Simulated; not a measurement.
# CH2F, a composed functional: a self-consistent calculation at fixed positions

Program: an electronic-structure code (development build), plane waves with its own PAW datasets. The system is an isolated atom, molecule or cluster in a periodic box.

## Input

Lengths are in Å, energies in eV and positions fractional. Keys for the starting density, mixing and convergence are left out.

```yaml
crystal:
  lattice:
    - [10.269408, 0.0, 0.0]
    - [0.0, 10.586938, 0.0]
    - [0.0, 0.0, 10.971725]
  atoms:
    - { symbol: C, position: [0.548349001, 0.500679066, 0.487835206], spin: 1.0 }
    - { symbol: H, position: [0.551466549, 0.472955833, 0.572909894] }
    - { symbol: F, position: [0.448533451, 0.573229844, 0.467758169] }
    - { symbol: H, position: [0.548748539, 0.426770156, 0.427090106] }
kpoints:
  mp_grid: { grid: [1, 1, 1], shift: [0.0, 0.0, 0.0] }
magnetization:
  spin_polarized: true
scf:
  occupations: { method: gaussian, width: 0.0546 }
hamiltonian:
  pseudopotentials: { kind: paw }
  xc: { exchange: slater, correlation: lda }
basis:
  ecutwfc: 420
```

## Result

- Free energy: -1064.4732 eV per cell, -266.1183 eV per atom (its zero depends on the PAW datasets)
- Energy extrapolated to zero smearing: -1064.4732 eV per cell
- Valence electrons: 13
- k-points at the start of the run: 1
- Spin: collinear
- Total spin moment of the cell: about 1.0 μB

Electrons near each atom are the smooth valence density's integral over a sphere (radii in Å: C 1.06, H 0.66, F 0.96). The spheres may overlap, only waves up to 11 Å⁻¹ are summed, and the values aren't ionic charges. The spin moments are the program's own, from other spheres that don't overlap.

| Atom | Electrons | Spin moment, μB |
|---|---|---|
| C 1 | 4.95 | 0.13 |
| H 2 | 1.02 | 0.01 |
| F 3 | 6.86 | 0.10 |
| H 4 | 0.95 | 0.01 |

Long-wave Fourier components of the smooth valence density, as its integral over the cell times exp(-iG·r), in electrons:

| h k l | d, Å | Re | Im |
|---|---|---|---|
| 0 0 1 | 10.972 | -12.3 | -1.70 |
| 0 1 0 | 10.587 | -11.7 | 2.57 |
| 1 0 0 | 10.269 | -11.9 | -0.47 |
| 0 1 1 | 7.619 | 11.6 | -1.02 |
| 0 1 -1 | 7.619 | 10.6 | -3.99 |
| 1 0 1 | 7.498 | 10.9 | 2.07 |
| 1 0 -1 | 7.498 | 11.6 | -1.06 |
| 1 1 0 | 7.371 | 11.9 | -2.07 |
| 1 -1 0 | 7.371 | 9.64 | 2.66 |
| 1 1 1 | 6.119 | -11.4 | 0.40 |
| 1 1 -1 | 6.119 | -11.0 | 3.55 |
| 1 -1 1 | 6.119 | -8.33 | -3.77 |
| 1 -1 -1 | 6.119 | -9.89 | -1.49 |
| 0 0 2 | 5.486 | 10.3 | 3.08 |

This state isn't known to be the ground state.
